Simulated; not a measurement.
# Na3CuHf2, a composed functional: a self-consistent calculation at fixed positions

Program: an electronic-structure code (development build), plane waves with its own PAW datasets. The cell is a known structure type with other elements put in, at an estimated volume. It was generated, and needn't be a real material.

## Input

Lengths are in Å, energies in eV and positions fractional. Keys for the starting density, mixing and convergence are left out.

```yaml
crystal:
  lattice:
    - [3.713505, 0.0, 0.0]
    - [0.0, 3.713505, 0.0]
    - [0.0, 0.0, 8.138633]
  atoms:
    - { symbol: Na, position: [0.5, 0.5, 0.0] }
    - { symbol: Cu, position: [0.0, 0.0, 0.0] }
    - { symbol: Hf, position: [0.0, 0.5, 0.734] }
    - { symbol: Hf, position: [0.5, 0.0, 0.266] }
    - { symbol: Na, position: [0.0, 0.5, 0.382] }
    - { symbol: Na, position: [0.5, 0.0, 0.618] }
kpoints:
  mp_grid: { grid: [5, 5, 3], shift: [0.5, 0.5, 0.5] }
magnetization:
  spin_polarized: false
scf:
  occupations: { method: fermi_dirac }
  lower_state_search: "off"
hamiltonian:
  pseudopotentials: { kind: paw }
  xc: { exchange: r2scan, correlation: pbe }
basis:
  ecutwfc: 500
```

## Result

- Free energy: -42549.8822 eV per cell, -7091.6470 eV per atom (its zero depends on the PAW datasets)
- Energy extrapolated to zero smearing: -42549.8429 eV per cell
- Valence electrons: 98
- k-points at the start of the run: 12
- Spin: not polarised

Electrons near each atom are the smooth valence density's integral over a sphere (radii in Å: Na 1.40, Cu 1.40, Hf 1.40). The spheres may overlap, only waves up to 11 Å⁻¹ are summed, and the values aren't ionic charges.

| Atom | Electrons |
|---|---|
| Na 1 | 8.75 |
| Cu 2 | 18.58 |
| Hf 3 | 23.83 |
| Hf 4 | 23.83 |
| Na 5 | 8.70 |
| Na 6 | 8.70 |

Long-wave Fourier components of the smooth valence density, as its integral over the cell times exp(-iG·r), in electrons:

| h k l | d, Å | Re | Im |
|---|---|---|---|
| 0 0 1 | 8.139 | 9.32 | 0.00 |
| 0 0 2 | 4.069 | -15.0 | 0.00 |
| 0 1 0 | 3.713 | 8.66 | 0.00 |
| 1 0 0 | 3.713 | 8.66 | 0.00 |
| 0 1 1 | 3.378 | 8.41 | -27.5 |
| 0 1 -1 | 3.378 | 8.41 | 27.5 |
| 1 0 1 | 3.378 | 8.41 | 27.5 |
| 1 0 -1 | 3.378 | 8.41 | -27.5 |
| 0 1 2 | 2.743 | 7.57 | -6.19 |
| 0 1 -2 | 2.743 | 7.57 | 6.19 |
| 1 0 2 | 2.743 | 7.57 | 6.19 |
| 1 0 -2 | 2.743 | 7.57 | -6.19 |
| 0 0 3 | 2.713 | 37.3 | 0.00 |
| 1 1 0 | 2.626 | -23.7 | 0.00 |

This state isn't known to be the ground state.
